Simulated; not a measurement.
# Y6AgMg3, r2SCAN: a self-consistent calculation at fixed positions

Program: an electronic-structure code (development build), plane waves with its own PAW datasets. The system is an isolated atom, molecule or cluster in a periodic box.

## Input

Lengths are in Å, energies in eV and positions fractional. Keys for the starting density, mixing and convergence are left out.

```yaml
crystal:
  lattice:
    - [13.517341, 0.0, 0.0]
    - [0.0, 13.627985, 0.0]
    - [0.0, 0.0, 13.467673]
  atoms:
    - { symbol: "Y", position: [0.695868238, 0.514925684, 0.418937896] }
    - { symbol: "Y", position: [0.538964621, 0.698337454, 0.596442515] }
    - { symbol: "Y", position: [0.454002475, 0.442000774, 0.305253381] }
    - { symbol: "Y", position: [0.542573522, 0.301662546, 0.512371382] }
    - { symbol: "Y", position: [0.304131762, 0.611604544, 0.479627407] }
    - { symbol: "Y", position: [0.397732928, 0.470958408, 0.694746619] }
    - { symbol: Ag, position: [0.484225329, 0.506455931, 0.499221404] }
    - { symbol: Mg, position: [0.328061895, 0.382017016, 0.490222471] }
    - { symbol: Mg, position: [0.520833884, 0.665607496, 0.374776169] }
    - { symbol: Mg, position: [0.634320557, 0.476966833, 0.653443259] }
kpoints:
  mp_grid: { grid: [1, 1, 1], shift: [0.0, 0.0, 0.0] }
magnetization:
  spin_polarized: true
scf:
  occupations: { method: fermi_dirac }
hamiltonian:
  pseudopotentials: { kind: paw }
  xc: r2scan
basis:
  ecutwfc: 500
```

## Result

- Free energy: -36526.9447 eV per cell, -3652.6945 eV per atom (its zero depends on the PAW datasets)
- Energy extrapolated to zero smearing: -36526.7934 eV per cell
- Valence electrons: 115
- k-points at the start of the run: 1
- Spin: collinear
- Total spin moment of the cell: about 0.8 μB

Electrons near each atom are the smooth valence density's integral over a sphere (radii in Å: Y 1.40, Ag 1.40, Mg 1.40). The spheres may overlap, only waves up to 11 Å⁻¹ are summed, and the values aren't ionic charges. The spin moments are the program's own, from other spheres that don't overlap.

| Atom | Electrons | Spin moment, μB |
|---|---|---|
| Y 1 | 8.73 | 0.18 |
| Y 2 | 8.73 | -0.14 |
| Y 3 | 8.78 | 0.19 |
| Y 4 | 8.76 | 0.20 |
| Y 5 | 8.77 | -0.16 |
| Y 6 | 8.75 | -0.12 |
| Ag 7 | 18.40 | 0.00 |
| Mg 8 | 8.93 | 0.04 |
| Mg 9 | 8.88 | 0.00 |
| Mg 10 | 8.82 | 0.02 |

Long-wave Fourier components of the smooth valence density, as its integral over the cell times exp(-iG·r), in electrons:

| h k l | d, Å | Re | Im |
|---|---|---|---|
| 0 1 0 | 13.628 | -85.7 | 3.25 |
| 1 0 0 | 13.517 | -85.0 | -5.81 |
| 0 0 1 | 13.468 | -86.6 | 0.75 |
| 1 1 0 | 9.597 | 59.1 | 2.04 |
| 1 -1 0 | 9.597 | 64.0 | 7.74 |
| 0 1 1 | 9.579 | 64.5 | -3.62 |
| 0 1 -1 | 9.579 | 61.2 | -2.08 |
| 1 0 1 | 9.541 | 62.0 | 4.35 |
| 1 0 -1 | 9.541 | 63.7 | 5.67 |
| 1 1 1 | 7.816 | -44.0 | -0.58 |
| 1 1 -1 | 7.816 | -42.4 | -2.86 |
| 1 -1 1 | 7.816 | -44.4 | -6.15 |
| 1 -1 -1 | 7.816 | -45.9 | -6.16 |
| 0 2 0 | 6.814 | 33.8 | 0.94 |

This state isn't known to be the ground state.
